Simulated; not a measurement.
# Hg7O4Cl4Cd, a composed functional: a self-consistent calculation at fixed positions

Program: an electronic-structure code (development build), plane waves with its own PAW datasets. The cell is a crystal's, with a point defect. It was generated, and needn't be a real material.

## Input

Lengths are in Å, energies in eV and positions fractional. Keys for the starting density, mixing and convergence are left out.

```yaml
crystal:
  lattice:
    - [0.026028, 6.032988, -0.036357]
    - [2.178637, -3.041501, 5.728192]
    - [7.507452, 0.06794, -5.516768]
  atoms:
    - { symbol: Hg, position: [0.496082, 0.502256, 0.500765] }
    - { symbol: Hg, position: [0.000188, 0.502571, 0.000625] }
    - { symbol: Hg, position: [0.590874, 0.999894, 0.749269] }
    - { symbol: Hg, position: [0.407299, 0.993618, 0.24172] }
    - { symbol: O, position: [0.744637, 0.169918, 0.966418] }
    - { symbol: O, position: [0.577787, 0.837218, 0.535503] }
    - { symbol: O, position: [0.265668, 0.834597, 0.038103] }
    - { symbol: O, position: [0.425816, 0.164299, 0.46527] }
    - { symbol: Cl, position: [0.475384, 0.380637, 0.150474] }
    - { symbol: Cl, position: [0.096828, 0.622158, 0.353172] }
    - { symbol: Cl, position: [0.530488, 0.628766, 0.855916] }
    - { symbol: Cl, position: [0.900168, 0.37047, 0.647244] }
    - { symbol: Hg, position: [0.241795, 0.095747, 0.898486] }
    - { symbol: Hg, position: [0.144453, 0.90598, 0.602884] }
    - { symbol: Cd, position: [0.758563, 0.908089, 0.11087] }
    - { symbol: Hg, position: [0.851634, 0.094294, 0.393928] }
kpoints:
  mp_grid: { grid: [4, 3, 2], shift: [0.0, 0.0, 0.0] }
magnetization:
  spin_polarized: false
scf:
  occupations: { method: fermi_dirac }
  lower_state_search: "off"
hamiltonian:
  pseudopotentials: { kind: paw }
  xc: { exchange: { pbe: 0.36, slater: 0.64 }, correlation: pbe }
basis:
  ecutwfc: 420
```

## Result

- Free energy: -109492.8889 eV per cell, -6843.3056 eV per atom (its zero depends on the PAW datasets)
- Energy extrapolated to zero smearing: -109492.8881 eV per cell
- Valence electrons: 212
- k-points at the start of the run: 14
- Spin: not polarised

Electrons near each atom are the smooth valence density's integral over a sphere (radii in Å: Hg 1.40, O 0.95, Cl 1.28, Cd 1.40). The spheres may overlap, only waves up to 11 Å⁻¹ are summed, and the values aren't ionic charges.

| Atom | Electrons |
|---|---|
| Hg 1 | 18.57 |
| Hg 2 | 18.62 |
| Hg 3 | 18.80 |
| Hg 4 | 18.89 |
| O 5 | 5.53 |
| O 6 | 5.55 |
| O 7 | 5.60 |
| O 8 | 5.50 |
| Cl 9 | 6.11 |
| Cl 10 | 6.11 |
| Cl 11 | 6.11 |
| Cl 12 | 6.12 |
| Hg 13 | 18.49 |
| Hg 14 | 18.48 |
| Cd 15 | 18.67 |
| Hg 16 | 18.54 |

Long-wave Fourier components of the smooth valence density, as its integral over the cell times exp(-iG·r), in electrons:

| h k l | d, Å | Re | Im |
|---|---|---|---|
| 0 0 1 | 8.985 | 0.66 | -1.47 |
| 0 1 0 | 5.899 | 52.7 | 0.93 |
| 0 1 -1 | 5.665 | -0.48 | 0.61 |
| 1 -1 0 | 5.381 | -18.8 | 1.83 |
| 1 0 0 | 5.361 | -18.5 | 0.45 |
| 1 -1 1 | 4.910 | -6.88 | -0.73 |
| 1 0 -1 | 4.841 | 5.88 | -0.26 |
| 0 0 2 | 4.493 | 28.8 | -2.91 |
| 0 1 1 | 4.424 | 1.62 | -1.01 |
| 1 0 1 | 4.398 | 22.9 | -0.40 |
| 1 -1 -1 | 4.370 | -25.1 | -1.03 |
| 0 1 -2 | 4.139 | -63.1 | 1.81 |
| 1 -1 2 | 3.696 | 13.9 | -0.56 |
| 1 0 -2 | 3.644 | 13.6 | -3.25 |

This state isn't known to be the ground state.
